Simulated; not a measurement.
# Hg2Cl8PdRb2, PBE: a self-consistent calculation at fixed positions

Program: an electronic-structure code (development build), plane waves with its own PAW datasets. The cell is strained, with displaced atoms. It was generated, and needn't be a real material.

## Input

Lengths are in Å, energies in eV and positions fractional. Keys for the starting density, mixing and convergence are left out.

```yaml
crystal:
  lattice:
    - [5.830246, 3.561237, -0.028219]
    - [5.787499, -3.489468, -0.052434]
    - [3.47186, -0.01178, -9.422471]
  atoms:
    - { symbol: Hg, position: [0.129516, 0.129208, 0.603192] }
    - { symbol: Hg, position: [0.856594, 0.878748, 0.403517] }
    - { symbol: Cl, position: [0.921595, 0.915807, 0.697046] }
    - { symbol: Cl, position: [0.083231, 0.081265, 0.308673] }
    - { symbol: Cl, position: [0.891658, 0.37053, 0.866188] }
    - { symbol: Cl, position: [0.635859, 0.103837, 0.131637] }
    - { symbol: Cl, position: [0.104728, 0.632957, 0.134276] }
    - { symbol: Cl, position: [0.375288, 0.897544, 0.863445] }
    - { symbol: Pd, position: [0.0045, 0.993741, 0.002816] }
    - { symbol: Rb, position: [0.370137, 0.373348, 0.831264] }
    - { symbol: Rb, position: [0.63089, 0.626012, 0.16591] }
    - { symbol: Cl, position: [0.343729, 0.342254, 0.501608] }
    - { symbol: Cl, position: [0.650638, 0.649612, 0.501252] }
kpoints:
  mp_grid: { grid: [3, 3, 2], shift: [0.5, 0.5, 0.5] }
magnetization:
  spin_polarized: false
scf:
  occupations: { method: fermi_dirac, width: 0.0665 }
  lower_state_search: "off"
hamiltonian:
  pseudopotentials: { kind: paw }
  xc: pbe
basis:
  ecutwfc: 420
```

## Result

- Free energy: -49783.8570 eV per cell, -3829.5275 eV per atom (its zero depends on the PAW datasets)
- Energy extrapolated to zero smearing: -49783.8570 eV per cell
- Valence electrons: 132
- k-points at the start of the run: 9
- Spin: not polarised

Electrons near each atom are the smooth valence density's integral over a sphere (radii in Å: Hg 1.40, Cl 1.28, Pd 1.40, Rb 1.40). The spheres may overlap, only waves up to 11 Å⁻¹ are summed, and the values aren't ionic charges.

| Atom | Electrons |
|---|---|
| Hg 1 | 18.57 |
| Hg 2 | 18.51 |
| Cl 3 | 6.22 |
| Cl 4 | 6.20 |
| Cl 5 | 6.21 |
| Cl 6 | 6.22 |
| Cl 7 | 6.25 |
| Cl 8 | 6.20 |
| Pd 9 | 17.32 |
| Rb 10 | 7.45 |
| Rb 11 | 7.45 |
| Cl 12 | 6.21 |
| Cl 13 | 6.19 |

Long-wave Fourier components of the smooth valence density, as its integral over the cell times exp(-iG·r), in electrons:

| h k l | d, Å | Re | Im |
|---|---|---|---|
| 0 0 1 | 9.398 | -5.45 | 0.74 |
| 1 0 0 | 5.953 | 33.8 | 0.68 |
| 0 1 0 | 5.878 | 35.3 | -0.03 |
| 1 1 1 | 5.646 | 34.2 | -0.04 |
| 1 0 1 | 5.517 | 16.2 | -0.43 |
| 0 1 1 | 5.492 | 13.7 | 0.80 |
| 1 1 0 | 5.436 | 12.2 | -0.07 |
| 0 0 2 | 4.699 | 18.5 | -0.97 |
| 1 0 -1 | 4.651 | -21.1 | -1.17 |
| 0 1 -1 | 4.595 | -21.4 | 1.19 |
| 1 1 2 | 4.405 | -7.48 | -0.08 |
| 1 1 -1 | 4.119 | 1.54 | 0.35 |
| 0 1 2 | 4.082 | 3.57 | 0.95 |
| 1 0 2 | 4.078 | 1.41 | -0.67 |

This state isn't known to be the ground state.
